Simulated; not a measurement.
# Bi4Te4S2, r2SCAN: a self-consistent calculation at fixed positions

Program: an electronic-structure code (development build), plane waves with its own PAW datasets. The cell is disordered. It was generated, and needn't be a real material.

## Input

Lengths are in Å, energies in eV and positions fractional. Keys for the starting density, mixing and convergence are left out.

```yaml
crystal:
  lattice:
    - [7.261595, 0.001308, -0.739625]
    - [0.773188, 6.712022, 1.655732]
    - [0.675913, 0.762164, 7.769741]
  atoms:
    - { symbol: Bi, position: [0.354714, 0.989499, 0.24661] }
    - { symbol: Bi, position: [0.928272, 0.446068, 0.976119] }
    - { symbol: Bi, position: [0.682618, 0.463638, 0.574403] }
    - { symbol: Bi, position: [0.606611, 0.95337, 0.870832] }
    - { symbol: Te, position: [0.450357, 0.470445, 0.957185] }
    - { symbol: Te, position: [0.783935, 0.095469, 0.372508] }
    - { symbol: Te, position: [0.266204, 0.443157, 0.360058] }
    - { symbol: Te, position: [0.144678, 0.830059, 0.66061] }
    - { symbol: S, position: [0.206397, 0.214519, 0.776228] }
    - { symbol: S, position: [0.916055, 0.760429, 0.200131] }
kpoints:
  mp_grid: { grid: [3, 3, 3], shift: [0.5, 0.5, 0.5] }
magnetization:
  spin_polarized: false
scf:
  occupations: { method: fermi_dirac }
  lower_state_search: "off"
hamiltonian:
  pseudopotentials: { kind: paw }
  xc: r2scan
basis:
  ecutwfc: 500
```

## Result

- Free energy: -79430.5707 eV per cell, -7943.0571 eV per atom (its zero depends on the PAW datasets)
- Energy extrapolated to zero smearing: -79430.4383 eV per cell
- Valence electrons: 136
- k-points at the start of the run: 14
- Spin: not polarised

Electrons near each atom are the smooth valence density's integral over a sphere (radii in Å: Bi 1.40, Te 1.40, S 1.32). The spheres may overlap, only waves up to 11 Å⁻¹ are summed, and the values aren't ionic charges.

| Atom | Electrons |
|---|---|
| Bi 1 | 12.53 |
| Bi 2 | 12.54 |
| Bi 3 | 12.57 |
| Bi 4 | 12.55 |
| Te 5 | 13.87 |
| Te 6 | 13.86 |
| Te 7 | 13.82 |
| Te 8 | 13.84 |
| S 9 | 4.94 |
| S 10 | 4.95 |

Long-wave Fourier components of the smooth valence density, as the integral over the cell of the density times exp(-iG·r), in electrons:

| h k l | d, Å | Re | Im |
|---|---|---|---|
| 0 0 1 | 7.363 | 0.08 | -0.96 |
| 1 0 0 | 7.264 | -9.15 | -2.92 |
| 0 1 0 | 6.512 | -6.59 | -5.57 |
| 0 1 1 | 6.002 | -17.3 | -5.06 |
| 1 0 -1 | 5.297 | -3.14 | 1.44 |
| 1 1 0 | 5.102 | 5.99 | 8.81 |
| 1 0 1 | 5.053 | -12.0 | 1.19 |
| 1 1 1 | 4.748 | -11.6 | 2.54 |
| 1 -1 0 | 4.630 | -7.45 | -1.84 |
| 1 -1 -1 | 4.514 | -14.1 | 3.60 |
| 0 1 -1 | 4.215 | 1.22 | 6.38 |
| 0 1 2 | 3.812 | -15.7 | -7.45 |
| 1 1 -1 | 3.797 | -29.0 | -12.2 |
| 0 0 2 | 3.681 | 0.89 | 20.6 |

This state isn't known to be the ground state.
